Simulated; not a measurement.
# K4Ag2As2, r2SCAN: a self-consistent calculation at fixed positions

Program: an electronic-structure code (development build), plane waves with its own PAW datasets. The cell is a known structure type with other elements put in, then strained and with its atoms displaced. It was generated, and needn't be a real material.

## Input

Lengths are in Å, energies in eV and positions fractional. Keys for the starting density, mixing and convergence are left out.

```yaml
crystal:
  lattice:
    - [5.052844, 4.01226, 0.021713]
    - [5.038287, -3.993928, 0.002033]
    - [-0.014284, -0.014908, -6.069978]
  atoms:
    - { symbol: K, position: [0.687466, 0.981283, 0.761873] }
    - { symbol: K, position: [0.302629, 0.018989, 0.254593] }
    - { symbol: K, position: [0.984403, 0.68615, 0.246795] }
    - { symbol: K, position: [0.025833, 0.316766, 0.741525] }
    - { symbol: Ag, position: [0.501869, 0.514525, 0.003965] }
    - { symbol: Ag, position: [0.490919, 0.506659, 0.501002] }
    - { symbol: As, position: [0.240562, 0.751029, 0.746419] }
    - { symbol: As, position: [0.775618, 0.218531, 0.26259] }
kpoints:
  mp_grid: { grid: [3, 3, 3], shift: [0.0, 0.0, 0.0] }
magnetization:
  spin_polarized: false
scf:
  occupations: { method: fermi_dirac }
  lower_state_search: "off"
hamiltonian:
  pseudopotentials: { kind: paw }
  xc: r2scan
basis:
  ecutwfc: 500
```

## Result

- Free energy: -31110.7203 eV per cell, -3888.8400 eV per atom (its zero depends on the PAW datasets)
- Energy extrapolated to zero smearing: -31110.7201 eV per cell
- Valence electrons: 104
- k-points at the start of the run: 14
- Spin: not polarised

Electrons near each atom are the smooth valence density's integral over a sphere (radii in Å: K 1.40, Ag 1.40, As 1.40). The spheres may overlap, only waves up to 11 Å⁻¹ are summed, and the values aren't ionic charges.

| Atom | Electrons |
|---|---|
| K 1 | 7.83 |
| K 2 | 7.84 |
| K 3 | 7.83 |
| K 4 | 7.83 |
| Ag 5 | 18.05 |
| Ag 6 | 18.07 |
| As 7 | 14.10 |
| As 8 | 13.97 |

Long-wave Fourier components of the smooth valence density, as the integral over the cell of the density times exp(-iG·r), in electrons:

| h k l | d, Å | Re | Im |
|---|---|---|---|
| 1 0 0 | 6.283 | -21.7 | -1.55 |
| 0 1 0 | 6.261 | -22.5 | 2.56 |
| 0 0 1 | 6.070 | -1.30 | -0.34 |
| 1 1 0 | 5.045 | 44.9 | -0.17 |
| 1 0 -1 | 4.380 | -14.7 | 2.46 |
| 0 1 1 | 4.360 | -13.8 | -0.21 |
| 0 1 -1 | 4.356 | 14.3 | 4.14 |
| 1 0 1 | 4.351 | 13.6 | -0.30 |
| 1 -1 0 | 4.003 | 0.07 | 6.11 |
| 1 1 -1 | 3.889 | -0.70 | 0.14 |
| 1 1 1 | 3.871 | -1.87 | -1.83 |
| 1 -1 -1 | 3.349 | 17.7 | 0.66 |
| 1 -1 1 | 3.334 | -15.6 | -1.43 |
| 2 0 0 | 3.142 | 8.20 | 2.10 |

This state isn't known to be the ground state.
